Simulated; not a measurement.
# F6K2Mn2, LDA +U: a self-consistent calculation at fixed positions

Program: an electronic-structure code (development build), plane waves with its own PAW datasets. The cell matches entry 2102562 of the Crystallography Open Database, at 1.015 times its volume per atom.

## Input

Lengths are in Å, energies in eV and positions fractional. Keys for the starting density, mixing and convergence are left out.

```yaml
crystal:
  lattice:
    - [8.41984, 0.0, 0.0]
    - [0.0, 4.20992, 0.0]
    - [0.0, 0.0, 4.20992]
  atoms:
    - { symbol: F, position: [0.25, 0.0, 0.0], spin: 0.6 }
    - { symbol: F, position: [0.75, 0.0, 0.0], spin: 0.6 }
    - { symbol: F, position: [0.0, 0.5, 0.0], spin: 0.6 }
    - { symbol: F, position: [0.5, 0.5, 0.0], spin: 0.6 }
    - { symbol: F, position: [0.0, 0.0, 0.5], spin: 0.6 }
    - { symbol: F, position: [0.5, 0.0, 0.5], spin: 0.6 }
    - { symbol: K, position: [0.25, 0.5, 0.5], spin: 0.6 }
    - { symbol: K, position: [0.75, 0.5, 0.5], spin: 0.6 }
    - { symbol: Mn, position: [0.0, 0.0, 0.0], spin: 0.0 }
    - { symbol: Mn, position: [0.5, 0.0, 0.0], spin: 1.0 }
kpoints:
  mp_grid: { grid: [2, 4, 4], shift: [0.5, 0.0, 0.0] }
magnetization:
  spin_polarized: true
  magnetic_field: 12.18
scf:
  occupations: { method: cold, width: 0.0289 }
  lower_state_search: "off"
hamiltonian:
  pseudopotentials: { kind: paw }
  xc: lda
  hubbard:
    projectors: all-electron-ortho-atomic
    sites: [{ species: Mn, l: d, u_eff: 1.48 }]
basis:
  ecutwfc: 420
```

## Result

- Free energy: -15444.6251 eV per cell, -1544.4625 eV per atom (its zero depends on the PAW datasets)
- Valence electrons: 90
- Spin: collinear
- Total spin moment of the cell: about 0.0 μB

Electrons near each atom are the smooth valence density's integral over a sphere (radii in Å: F 0.96, K 1.40, Mn 1.40). The spheres may overlap, only waves up to 11 Å⁻¹ are summed, and the values aren't ionic charges. The spin moments are the program's own, from other spheres that don't overlap.

| Atom | Electrons | Spin moment, μB |
|---|---|---|
| F 1 | 6.68 | 0.00 |
| F 2 | 6.68 | 0.00 |
| F 3 | 6.69 | -0.07 |
| F 4 | 6.69 | 0.07 |
| F 5 | 6.69 | -0.07 |
| F 6 | 6.69 | 0.07 |
| K 7 | 7.80 | 0.00 |
| K 8 | 7.80 | 0.00 |
| Mn 9 | 14.22 | -4.15 |
| Mn 10 | 14.22 | 4.15 |

Long-wave Fourier components of the smooth valence density, as its integral over the cell times exp(-iG·r), in electrons:

| h k l | d, Å | Re | Im |
|---|---|---|---|
| 0 0 1 | 4.210 | 23.7 | 0.00 |
| 0 1 0 | 4.210 | 23.7 | 0.00 |
| 2 0 0 | 4.210 | 23.7 | 0.00 |
| 0 1 1 | 2.977 | 19.6 | 0.00 |
| 0 1 -1 | 2.977 | 19.6 | 0.00 |
| 2 0 1 | 2.977 | 19.6 | 0.00 |
| 2 0 -1 | 2.977 | 19.6 | 0.00 |
| 2 1 0 | 2.977 | 19.6 | 0.00 |
| 2 -1 0 | 2.977 | 19.6 | 0.00 |
| 2 1 1 | 2.431 | -18.7 | 0.00 |
| 2 1 -1 | 2.431 | -18.7 | 0.00 |
| 2 -1 1 | 2.431 | -18.7 | 0.00 |
| 2 -1 -1 | 2.431 | -18.7 | 0.00 |
| 0 0 2 | 2.105 | 47.6 | 0.00 |

This state isn't known to be the ground state.
